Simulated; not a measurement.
# In5CoHo, r2SCAN: a self-consistent calculation at fixed positions

Program: an electronic-structure code (development build), plane waves with its own PAW datasets. The cell is strained, with displaced atoms. It was generated, and needn't be a real material.

## Input

Lengths are in Å, energies in eV and positions fractional. Keys for the starting density, mixing and convergence are left out.

```yaml
crystal:
  lattice:
    - [4.687991, -0.061901, 0.179176]
    - [-0.061901, 4.392137, 0.007655]
    - [0.292033, 0.012477, 7.564241]
  atoms:
    - { symbol: In, position: [0.084668, 0.534511, 0.326752] }
    - { symbol: In, position: [0.486155, 0.039991, 0.276098] }
    - { symbol: In, position: [0.021064, 0.419902, 0.674776] }
    - { symbol: In, position: [0.475516, 0.036753, 0.721411] }
    - { symbol: Co, position: [0.923877, 0.03743, 0.492894] }
    - { symbol: In, position: [0.49034, 0.518075, 0.029934] }
    - { symbol: Ho, position: [0.000103, 0.014245, 0.978967] }
kpoints:
  mp_grid: { grid: [4, 4, 3], shift: [0.0, 0.0, 0.5] }
magnetization:
  spin_polarized: false
scf:
  occupations: { method: fermi_dirac }
  lower_state_search: standard
hamiltonian:
  pseudopotentials: { kind: paw }
  xc: r2scan
basis:
  ecutwfc: 500
```

## Result

- Free energy: -44518.1445 eV per cell, -6359.7349 eV per atom (its zero depends on the PAW datasets)
- Energy extrapolated to zero smearing: -44517.9207 eV per cell
- Valence electrons: 103
- k-points at the start of the run: 26
- Spin: not polarised

Electrons near each atom are the smooth valence density's integral over a sphere (radii in Å: In 1.40, Co 1.39, Ho 1.40). The spheres may overlap, only waves up to 11 Å⁻¹ are summed, and the values aren't ionic charges.

| Atom | Electrons |
|---|---|
| In 1 | 11.66 |
| In 2 | 11.57 |
| In 3 | 11.76 |
| In 4 | 11.58 |
| Co 5 | 16.80 |
| In 6 | 11.61 |
| Ho 7 | 19.01 |

Long-wave Fourier components of the smooth valence density, as its integral over the cell times exp(-iG·r), in electrons:

| h k l | d, Å | Re | Im |
|---|---|---|---|
| 0 0 1 | 7.548 | -0.32 | -0.34 |
| 1 0 0 | 4.676 | 18.9 | -2.57 |
| 0 1 0 | 4.391 | 22.0 | -11.1 |
| 1 0 1 | 4.119 | -13.2 | 0.51 |
| 1 0 -1 | 3.845 | -8.43 | -8.46 |
| 0 1 1 | 3.804 | 3.18 | 8.66 |
| 0 1 -1 | 3.787 | -8.11 | 0.83 |
| 0 0 2 | 3.774 | 10.0 | 1.90 |
| 1 -1 0 | 3.246 | 2.74 | 12.9 |
| 1 1 0 | 3.158 | 5.56 | 5.79 |
| 1 0 2 | 3.054 | 25.0 | 16.9 |
| 1 -1 1 | 3.037 | 18.7 | -7.03 |
| 1 1 1 | 2.972 | 24.5 | -7.63 |
| 1 -1 -1 | 2.929 | 20.3 | -9.01 |

This state isn't known to be the ground state.
